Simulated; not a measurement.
# Bi8, PBE: a self-consistent calculation at fixed positions

Program: an electronic-structure code (development build), plane waves with its own PAW datasets. The cell is strained, with displaced atoms. It was generated, and needn't be a real material.

## Input

Lengths are in Å, energies in eV and positions fractional. Keys for the starting density, mixing and convergence are left out.

```yaml
crystal:
  lattice:
    - [-0.561147, -5.265625, -3.753595]
    - [-4.903557, 2.408007, -3.779355]
    - [4.819177, 2.549175, -3.574361]
  atoms:
    - { symbol: Bi, position: [0.29436, 0.23743, 0.205168] }
    - { symbol: Bi, position: [0.2826, 0.787107, 0.68739] }
    - { symbol: Bi, position: [0.770728, 0.212444, 0.734891] }
    - { symbol: Bi, position: [0.727068, 0.718959, 0.168148] }
    - { symbol: Bi, position: [0.250425, 0.240152, 0.73757] }
    - { symbol: Bi, position: [0.259277, 0.721028, 0.2379] }
    - { symbol: Bi, position: [0.70536, 0.312625, 0.291935] }
    - { symbol: Bi, position: [0.781434, 0.712838, 0.824215] }
kpoints:
  mp_grid: { grid: [3, 3, 3], shift: [0.5, 0.5, 0.0] }
magnetization:
  spin_polarized: false
scf:
  occupations: { method: fermi_dirac }
  lower_state_search: "off"
hamiltonian:
  pseudopotentials: { kind: paw }
  xc: pbe
basis:
  ecutwfc: 420
```

## Result

- Free energy: -99167.6696 eV per cell, -12395.9587 eV per atom (its zero depends on the PAW datasets)
- Energy extrapolated to zero smearing: -99167.5974 eV per cell
- Valence electrons: 120
- k-points at the start of the run: 14
- Spin: not polarised

Electrons near each atom are the smooth valence density's integral over a sphere (radii in Å: Bi 1.40). The spheres may overlap, only waves up to 11 Å⁻¹ are summed, and the values aren't ionic charges.

| Atom | Electrons |
|---|---|
| Bi 1 | 12.87 |
| Bi 2 | 12.82 |
| Bi 3 | 12.79 |
| Bi 4 | 13.24 |
| Bi 5 | 12.82 |
| Bi 6 | 12.83 |
| Bi 7 | 12.90 |
| Bi 8 | 13.17 |

Long-wave Fourier components of the smooth valence density, as its integral over the cell times exp(-iG·r), in electrons:

| h k l | d, Å | Re | Im |
|---|---|---|---|
| 0 1 0 | 6.586 | -4.91 | 0.26 |
| 0 0 1 | 6.481 | 6.08 | 0.19 |
| 1 0 0 | 6.449 | -8.07 | -0.18 |
| 1 1 0 | 4.839 | -0.43 | -6.13 |
| 0 1 -1 | 4.833 | -4.42 | -2.17 |
| 1 0 -1 | 4.704 | 1.86 | -1.52 |
| 1 0 1 | 4.450 | -0.18 | 16.5 |
| 0 1 1 | 4.432 | -0.29 | 18.4 |
| 1 -1 0 | 4.407 | 1.73 | -10.1 |
| 1 1 -1 | 4.089 | -20.9 | 3.27 |
| 1 1 1 | 3.696 | -13.7 | -1.68 |
| 1 -1 1 | 3.678 | 9.98 | -2.31 |
| 1 -1 -1 | 3.611 | 21.7 | -0.50 |
| 0 2 0 | 3.293 | -62.6 | -6.60 |

This state isn't known to be the ground state.
